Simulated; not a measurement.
# Tm2Mg4, PBE: a self-consistent calculation at fixed positions

Program: an electronic-structure code (development build), plane waves with its own PAW datasets. The cell is a known structure type with other elements put in, then strained and with its atoms displaced. It was generated, and needn't be a real material.

## Input

Lengths are in Å, energies in eV and positions fractional. Keys for the starting density, mixing and convergence are left out.

```yaml
crystal:
  lattice:
    - [-0.039774, 4.290297, 4.305386]
    - [4.102288, -0.023647, 4.289259]
    - [4.052983, 4.224865, 0.025658]
  atoms:
    - { symbol: Tm, position: [0.019521, 0.000405, 0.997691] }
    - { symbol: Tm, position: [0.244413, 0.261923, 0.249097] }
    - { symbol: Mg, position: [0.610774, 0.620953, 0.630585] }
    - { symbol: Mg, position: [0.138895, 0.61409, 0.639792] }
    - { symbol: Mg, position: [0.628113, 0.604653, 0.135134] }
    - { symbol: Mg, position: [0.614017, 0.130614, 0.62442] }
kpoints:
  mp_grid: { grid: [4, 4, 4], shift: [0.5, 0.0, 0.5] }
magnetization:
  spin_polarized: false
scf:
  occupations: { method: fermi_dirac }
  lower_state_search: "off"
hamiltonian:
  pseudopotentials: { kind: paw }
  xc: pbe
basis:
  ecutwfc: 420
```

## Result

- Free energy: -33518.5991 eV per cell, -5586.4332 eV per atom (its zero depends on the PAW datasets)
- Energy extrapolated to zero smearing: -33518.2048 eV per cell
- Valence electrons: 86
- k-points at the start of the run: 32
- Spin: not polarised

Electrons near each atom are the smooth valence density's integral over a sphere (radii in Å: Tm 1.40, Mg 1.40). The spheres may overlap, only waves up to 11 Å⁻¹ are summed, and the values aren't ionic charges.

| Atom | Electrons |
|---|---|
| Tm 1 | 20.82 |
| Tm 2 | 20.82 |
| Mg 3 | 8.98 |
| Mg 4 | 8.99 |
| Mg 5 | 8.98 |
| Mg 6 | 8.98 |

Long-wave Fourier components of the smooth valence density, as its integral over the cell times exp(-iG·r), in electrons:

| h k l | d, Å | Re | Im |
|---|---|---|---|
| 1 0 0 | 4.913 | 6.54 | -11.1 |
| 0 1 0 | 4.890 | 4.39 | -8.96 |
| 1 1 1 | 4.850 | 7.24 | 5.86 |
| 0 0 1 | 4.812 | 7.80 | -6.67 |
| 1 1 0 | 4.284 | 1.58 | -1.49 |
| 1 0 1 | 4.269 | 3.11 | -2.90 |
| 0 1 1 | 4.097 | -0.50 | 1.47 |
| 2 1 1 | 3.039 | 31.5 | -2.51 |
| 0 1 -1 | 3.009 | 31.5 | -1.04 |
| 1 -1 0 | 2.988 | 31.2 | -0.38 |
| 1 2 1 | 2.965 | 31.0 | -3.32 |
| 1 0 -1 | 2.957 | 31.0 | -0.69 |
| 1 1 2 | 2.925 | 30.8 | -3.25 |
| 2 0 1 | 2.587 | 21.5 | 20.7 |

This state isn't known to be the ground state.
